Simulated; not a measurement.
# TlS2Cr, r2SCAN0: a self-consistent calculation at fixed positions

Program: an electronic-structure code (development build), plane waves with its own PAW datasets. The cell is strained, with displaced atoms. It was generated, and needn't be a real material.

## Input

Lengths are in Å, energies in eV and positions fractional. Keys for the starting density, mixing and convergence are left out.

```yaml
crystal:
  lattice:
    - [3.643916, 0.000528, -0.005021]
    - [-1.821501, 3.167004, 0.005649]
    - [-1.832175, 1.062974, 7.547358]
  atoms:
    - { symbol: Tl, position: [0.208965, 0.869563, 0.443651] }
    - { symbol: S, position: [0.446058, 0.725806, 0.110788] }
    - { symbol: Cr, position: [0.029582, 0.005359, 0.038496], spin: 3.0 }
    - { symbol: S, position: [0.668712, 0.386607, 0.81779] }
kpoints:
  mp_grid: { grid: [4, 4, 1], shift: [0, 0, 0] }
magnetization:
  spin_polarized: true
scf:
  occupations: { method: fermi_dirac }
hamiltonian:
  pseudopotentials: { kind: paw }
  xc: r2scan0
basis:
  ecutwfc: 500
```

## Result

The hybrid ran on the mesh above. Its free energy and density were then corrected to a 6×6×3 mesh, by adding the change that an r2SCAN run showed between the two meshes.

- Free energy: -16648.6541 eV per cell, -4162.1635 eV per atom (its zero depends on the PAW datasets)
- Valence electrons: 39
- k-points at the start of the run: 10
- Spin: collinear
- Total spin moment of the cell: about 2.9 μB

Electrons near each atom are the smooth valence density's integral over a sphere (radii in Å: Tl 1.40, S 1.32, Cr 1.40). The spheres may overlap, only waves up to 11 Å⁻¹ are summed, and the values aren't ionic charges. The spin moments are the program's own, from other spheres that don't overlap.

| Atom | Electrons | Spin moment, μB |
|---|---|---|
| Tl 1 | 11.16 | 0.03 |
| S 2 | 5.85 | -0.10 |
| Cr 3 | 13.80 | 2.61 |
| S 4 | 5.19 | -0.31 |

Long-wave Fourier components of the smooth valence density, as the integral over the cell of the density times exp(-iG·r), in electrons:

| h k l | d, Å | Re | Im |
|---|---|---|---|
| 0 0 1 | 7.544 | 8.03 | -5.56 |
| 0 0 2 | 3.772 | 13.9 | -0.23 |
| 0 1 0 | 3.136 | 12.0 | 6.00 |
| 1 -1 -1 | 3.129 | 10.3 | 6.49 |
| 1 0 0 | 3.128 | 7.18 | -7.24 |
| 0 1 1 | 3.052 | 8.60 | -9.33 |
| 1 0 -1 | 3.044 | 10.3 | 7.32 |
| 1 -1 0 | 3.039 | 4.58 | -7.30 |
| 1 -1 -2 | 2.762 | -1.32 | 2.73 |
| 0 1 -1 | 2.761 | -0.80 | 1.46 |
| 1 0 1 | 2.756 | 0.11 | 2.20 |
| 0 1 2 | 2.597 | 11.4 | 2.00 |
| 1 0 -2 | 2.592 | 7.66 | -5.06 |
| 1 -1 1 | 2.586 | 11.4 | 3.07 |

This state isn't known to be the ground state. The atoms' spin moments are those before the correction to the finer mesh. A hybrid can settle in a wrong state on a partly filled d or f shell, so these values are doubtful.
